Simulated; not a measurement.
# B2Ba, a composed functional: a self-consistent calculation at fixed positions

Program: an electronic-structure code (development build), plane waves with its own PAW datasets. The cell is a known structure type with other elements put in, at an estimated volume. It was generated, and needn't be a real material.

## Input

Lengths are in Å, energies in eV and positions fractional. Keys for the starting density, mixing and convergence are left out.

```yaml
crystal:
  lattice:
    - [1.814154, 3.142202, 0.0]
    - [-1.814154, 3.142202, 0.0]
    - [0.0, 0.0, 4.778571]
  atoms:
    - { symbol: B, position: [0.3333, 0.3334, 0.432] }
    - { symbol: B, position: [0.6667, 0.6666, 0.568] }
    - { symbol: Ba, position: [0.0, 0.0, 0.0] }
kpoints:
  mp_grid: { grid: [6, 6, 4], shift: [0.0, 0.0, 0.0] }
magnetization:
  spin_polarized: false
scf:
  occupations: { method: fermi_dirac }
  lower_state_search: "off"
hamiltonian:
  pseudopotentials: { kind: paw }
  xc:
    exchange: { pbe: { weight: 1.0, kappa: 0.918, mu: 0.1335 } }
    correlation: lda
basis:
  ecutwfc: 420
```

## Result

- Free energy: -6237.9322 eV per cell, -2079.3107 eV per atom (its zero depends on the PAW datasets)
- Energy extrapolated to zero smearing: -6237.9017 eV per cell
- Valence electrons: 16
- k-points at the start of the run: 47
- Spin: not polarised

Electrons near each atom are the smooth valence density's integral over a sphere (radii in Å: B 1.15, Ba 1.40). The spheres may overlap, only waves up to 11 Å⁻¹ are summed, and the values aren't ionic charges.

| Atom | Electrons |
|---|---|
| B 1 | 2.42 |
| B 2 | 2.42 |
| Ba 3 | 7.51 |

Long-wave Fourier components of the smooth valence density, as its integral over the cell times exp(-iG·r), in electrons:

| h k l | d, Å | Re | Im |
|---|---|---|---|
| 0 0 1 | 4.779 | 2.11 | 0.00 |
| 0 1 0 | 3.142 | 2.29 | 0.00 |
| 1 1 0 | 3.142 | 2.29 | 0.00 |
| 1 0 0 | 3.142 | 2.29 | 0.00 |
| 0 1 1 | 2.626 | 2.72 | 0.00 |
| 0 1 -1 | 2.626 | 4.34 | 0.00 |
| 1 0 1 | 2.626 | 2.72 | 0.00 |
| 1 0 -1 | 2.626 | 4.34 | 0.00 |
| 1 1 1 | 2.626 | 4.34 | 0.00 |
| 1 1 -1 | 2.626 | 2.72 | 0.00 |
| 0 0 2 | 2.389 | 2.86 | 0.00 |
| 0 1 2 | 1.902 | 0.98 | 0.00 |
| 0 1 -2 | 1.902 | 0.15 | 0.00 |
| 1 1 2 | 1.902 | 0.15 | 0.00 |

This state isn't known to be the ground state.
